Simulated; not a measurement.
# Co2S2Ge2Ca2, r2SCAN: a self-consistent calculation at fixed positions

Program: an electronic-structure code (development build), plane waves with its own PAW datasets. The cell is a known structure type with other elements put in, at an estimated volume. It was generated, and needn't be a real material.

## Input

Lengths are in Å, energies in eV and positions fractional. Keys for the starting density, mixing and convergence are left out.

```yaml
crystal:
  lattice:
    - [0.0, 7.45304771, 0.0]
    - [-2.15151262, 3.72652386, 4.97539578]
    - [2.15151262, 3.72652386, 4.97539578]
  atoms:
    - { symbol: Co, position: [0.38405, 0.28255, 0.28265] }
    - { symbol: Co, position: [0.88405, 0.78255, 0.78265] }
    - { symbol: S, position: [0.202, 0.4646, 0.4647] }
    - { symbol: S, position: [0.702, 0.9646, 0.9647] }
    - { symbol: Ge, position: [0.1212, 0.2122, 0.2121] }
    - { symbol: Ge, position: [0.6212, 0.7122, 0.7121] }
    - { symbol: Ca, position: [0.0, 0.0, 0.0] }
    - { symbol: Ca, position: [0.5, 0.5, 0.5] }
kpoints:
  mp_grid: { grid: [3, 5, 5], shift: [0.5, 0.5, 0.5] }
magnetization:
  spin_polarized: true
scf:
  occupations: { method: cold, width: 0.0109 }
hamiltonian:
  pseudopotentials: { kind: paw }
  xc: r2scan
basis:
  ecutwfc: 500
```

## Result

- Free energy: -24325.3731 eV per cell, -3040.6716 eV per atom (its zero depends on the PAW datasets)
- Energy extrapolated to zero smearing: -24325.3731 eV per cell
- Valence electrons: 94
- k-points at the start of the run: 38 (the crystal's symmetry wasn't imposed)
- Spin: collinear
- Total spin moment of the cell: about 0.0 μB

Electrons near each atom are the smooth valence density's integral over a sphere (radii in Å: Co 1.39, S 1.32, Ge 1.40, Ca 1.40). The spheres may overlap, only waves up to 11 Å⁻¹ are summed, and the values aren't ionic charges. The spin moments are the program's own, from other spheres that don't overlap.

| Atom | Electrons | Spin moment, μB |
|---|---|---|
| Co 1 | 17.23 | -0.78 |
| Co 2 | 17.23 | 0.78 |
| S 3 | 6.16 | -0.02 |
| S 4 | 6.16 | 0.02 |
| Ge 5 | 12.82 | -0.03 |
| Ge 6 | 12.82 | 0.03 |
| Ca 7 | 8.68 | 0.00 |
| Ca 8 | 8.68 | 0.00 |

Long-wave Fourier components of the smooth valence density, as its integral over the cell times exp(-iG·r), in electrons:

| h k l | d, Å | Re | Im |
|---|---|---|---|
| 0 1 1 | 4.975 | -25.4 | 4.93 |
| 1 1 0 | 3.727 | -15.0 | 11.6 |
| 1 0 1 | 3.727 | -15.0 | 11.6 |
| 2 1 1 | 3.727 | -15.0 | -11.6 |
| 1 2 1 | 2.983 | 10.4 | -2.76 |
| 1 1 2 | 2.983 | 10.4 | -2.76 |
| 1 0 -1 | 2.983 | 47.2 | 0.77 |
| 1 -1 0 | 2.983 | 47.2 | 0.77 |
| 2 2 2 | 2.983 | 47.2 | -0.79 |
| 2 0 0 | 2.983 | 10.4 | 2.79 |
| 0 2 2 | 2.488 | 37.3 | 0.25 |
| 0 1 -1 | 2.151 | 45.7 | 0.00 |
| 3 2 1 | 2.151 | 45.7 | 0.00 |
| 3 1 2 | 2.151 | 45.7 | 0.00 |

This state isn't known to be the ground state.
